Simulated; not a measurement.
# Re4, RPBE with spin-orbit coupling: a self-consistent calculation at fixed positions

Program: an electronic-structure code (development build), plane waves with its own PAW datasets. The cell is a known structure type with other elements put in, at an estimated volume. It was generated, and needn't be a real material.

## Input

Lengths are in Å, energies in eV and positions fractional. Keys for the starting density, mixing and convergence are left out.

```yaml
crystal:
  lattice:
    - [1.37671, 2.38453, 0.0]
    - [-1.37671, 2.38453, 0.0]
    - [0.0, 0.0, 8.916517]
  atoms:
    - { symbol: Re, position: [0.0, 0.0, 0.0] }
    - { symbol: Re, position: [0.0, 0.0, 0.5] }
    - { symbol: Re, position: [0.33333, 0.33334, 0.75] }
    - { symbol: Re, position: [0.66666, 0.66667, 0.25] }
kpoints:
  mp_grid: { grid: [7, 7, 2], shift: [0.0, 0.0, 0.0] }
magnetization:
  noncollinear: true
  spin_orbit: true
scf:
  occupations: { method: fermi_dirac, width: 0.0109 }
hamiltonian:
  pseudopotentials: { kind: paw_fr }
  xc: rpbe
basis:
  ecutwfc: 420
```

## Result

- Free energy: -43631.4174 eV per cell, -10907.8543 eV per atom (its zero depends on the PAW datasets)
- Energy extrapolated to zero smearing: -43631.4167 eV per cell
- Valence electrons: 60
- k-points at the start of the run: 16
- Spin: spinor wavefunctions, with every site's spin moment under 0.01 μB

Electrons near each atom are the smooth valence density's integral over a sphere (radii in Å: Re 1.40). The spheres may overlap, only waves up to 11 Å⁻¹ are summed, and the values aren't ionic charges.

| Atom | Electrons |
|---|---|
| Re 1 | 14.00 |
| Re 2 | 14.00 |
| Re 3 | 13.98 |
| Re 4 | 13.98 |

Long-wave Fourier components of the smooth valence density, as its integral over the cell times exp(-iG·r), in electrons:

| h k l | d, Å | Re | Im |
|---|---|---|---|
| 0 0 2 | 4.458 | -0.02 | 0.00 |
| 0 1 0 | 2.385 | 6.11 | 0.00 |
| 1 0 0 | 2.385 | 6.11 | 0.00 |
| 1 1 0 | 2.385 | 6.11 | 0.00 |
| 1 0 1 | 2.304 | 9.96 | 0.00 |
| 1 0 -1 | 2.304 | -9.96 | 0.00 |
| 0 1 1 | 2.304 | 9.96 | 0.00 |
| 0 1 -1 | 2.304 | -9.96 | 0.00 |
| 1 1 1 | 2.304 | -9.96 | 0.00 |
| 1 1 -1 | 2.304 | 9.96 | 0.00 |
| 0 0 4 | 2.229 | 21.9 | 0.00 |
| 0 1 2 | 2.103 | 14.8 | 0.00 |
| 0 1 -2 | 2.103 | 14.8 | 0.00 |
| 1 0 2 | 2.103 | 14.8 | 0.00 |

This state isn't known to be the ground state.
